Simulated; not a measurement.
# O2Ho2SeH, PBE: a self-consistent calculation at fixed positions

Program: an electronic-structure code (development build), plane waves with its own PAW datasets. The cell is a crystal's, with a point defect. It was generated, and needn't be a real material.

## Input

Lengths are in Å, energies in eV and positions fractional. Keys for the starting density, mixing and convergence are left out.

```yaml
crystal:
  lattice:
    - [3.93031, 0.007066, -0.029443]
    - [-1.959035, 3.348549, 0.009421]
    - [-0.052327, -0.010878, 6.880398]
  atoms:
    - { symbol: O, position: [0.377985, 0.68619, 0.595865] }
    - { symbol: O, position: [0.647368, 0.336542, 0.372269] }
    - { symbol: Ho, position: [0.349093, 0.674352, 0.278359] }
    - { symbol: Ho, position: [0.681088, 0.360831, 0.725694] }
    - { symbol: Se, position: [0.986083, 0.965924, 0.987012] }
    - { symbol: H, position: [0.304605, 0.646783, 0.92109] }
kpoints:
  mp_grid: { grid: [5, 5, 3], shift: [0.5, 0.0, 0.0] }
magnetization:
  spin_polarized: false
scf:
  occupations: { method: fermi_dirac }
  lower_state_search: "off"
hamiltonian:
  pseudopotentials: { kind: paw }
  xc: pbe
basis:
  ecutwfc: 420
```

## Result

- Free energy: -29260.1829 eV per cell, -4876.6972 eV per atom (its zero depends on the PAW datasets)
- Energy extrapolated to zero smearing: -29259.5415 eV per cell
- Valence electrons: 71
- k-points at the start of the run: 38
- Spin: not polarised

Electrons near each atom are the smooth valence density's integral over a sphere (radii in Å: O 0.95, Ho 1.40, Se 1.40, H 0.66). The spheres may overlap, only waves up to 11 Å⁻¹ are summed, and the values aren't ionic charges.

| Atom | Electrons |
|---|---|
| O 1 | 5.63 |
| O 2 | 5.62 |
| Ho 3 | 19.03 |
| Ho 4 | 18.97 |
| Se 5 | 15.12 |
| H 6 | 0.53 |

Long-wave Fourier components of the smooth valence density, as its integral over the cell times exp(-iG·r), in electrons:

| h k l | d, Å | Re | Im |
|---|---|---|---|
| 0 0 1 | 6.880 | 0.48 | 0.82 |
| 0 0 2 | 3.440 | -14.3 | 3.55 |
| 1 0 0 | 3.396 | -9.70 | 2.31 |
| 1 -1 0 | 3.385 | -5.23 | -1.11 |
| 0 1 0 | 3.352 | -9.45 | 5.12 |
| 1 0 -1 | 3.063 | 36.5 | -2.54 |
| 1 -1 -1 | 3.051 | -3.46 | -3.17 |
| 1 0 1 | 3.027 | -0.93 | 3.69 |
| 1 -1 1 | 3.024 | 33.6 | -0.37 |
| 0 1 -1 | 3.017 | -0.75 | 2.60 |
| 0 1 1 | 3.010 | 32.4 | 0.36 |
| 1 0 -2 | 2.434 | 18.0 | -2.54 |
| 1 -1 -2 | 2.427 | 18.0 | 0.03 |
| 0 1 -2 | 2.405 | 20.4 | 1.36 |

This state isn't known to be the ground state.
